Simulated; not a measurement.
# RbPdO3, PBEsol with spin-orbit coupling: a self-consistent calculation at fixed positions

Program: an electronic-structure code (development build), plane waves with its own PAW datasets. The cell is a known structure type with other elements put in, then strained and with its atoms displaced. It was generated, and needn't be a real material.

## Input

Lengths are in Å, energies in eV and positions fractional. Keys for the starting density, mixing and convergence are left out.

```yaml
crystal:
  lattice:
    - [4.141993, 0.031875, 0.048875]
    - [0.031875, 4.154332, -0.062265]
    - [0.048875, -0.062265, 4.163703]
  atoms:
    - { symbol: Rb, position: [0.016092, 0.970111, 0.985451] }
    - { symbol: Pd, position: [0.518706, 0.539975, 0.520314] }
    - { symbol: O, position: [0.463895, 0.49728, 0.001142] }
    - { symbol: O, position: [0.918842, 0.445692, 0.493936] }
    - { symbol: O, position: [0.461127, 0.019605, 0.503421] }
kpoints:
  mp_grid: { grid: [4, 4, 4], shift: [0.0, 0.0, 0.5] }
magnetization:
  noncollinear: true
  spin_orbit: true
scf:
  occupations: { method: fermi_dirac }
hamiltonian:
  pseudopotentials: { kind: paw_fr }
  xc: pbesol
basis:
  ecutwfc: 420
```

## Result

- Free energy: -11802.4977 eV per cell, -2360.4995 eV per atom (its zero depends on the PAW datasets)
- Energy extrapolated to zero smearing: -11802.3972 eV per cell
- Valence electrons: 45
- k-points at the start of the run: 32
- Spin: spinor wavefunctions, with every site's spin moment under 0.01 μB

Electrons near each atom are the smooth valence density's integral over a sphere (radii in Å: Rb 1.40, Pd 1.40, O 0.95). The spheres may overlap, only waves up to 11 Å⁻¹ are summed, and the values aren't ionic charges.

| Atom | Electrons |
|---|---|
| Rb 1 | 7.52 |
| Pd 2 | 17.88 |
| O 3 | 5.47 |
| O 4 | 5.65 |
| O 5 | 5.47 |

Long-wave Fourier components of the smooth valence density, as its integral over the cell times exp(-iG·r), in electrons:

| h k l | d, Å | Re | Im |
|---|---|---|---|
| 0 0 1 | 4.161 | -13.0 | 2.16 |
| 0 1 0 | 4.152 | -12.5 | 2.06 |
| 1 0 0 | 4.141 | -13.5 | 1.14 |
| 0 1 -1 | 2.985 | 10.7 | 0.64 |
| 1 0 1 | 2.971 | 11.3 | -5.09 |
| 1 1 0 | 2.956 | 11.5 | -6.48 |
| 1 -1 0 | 2.909 | 10.8 | -1.04 |
| 1 0 -1 | 2.901 | 11.1 | -2.51 |
| 0 1 1 | 2.896 | 9.45 | -0.84 |
| 1 -1 1 | 2.428 | 4.22 | 2.17 |
| 1 1 -1 | 2.415 | 3.61 | 6.41 |
| 1 1 1 | 2.405 | 4.22 | 9.09 |
| 1 -1 -1 | 2.343 | 4.12 | -0.77 |
| 0 0 2 | 2.081 | 18.8 | -1.53 |

A later search on this cell and these settings reached a state 4.5 meV per atom lower, so the state above isn't the ground state.
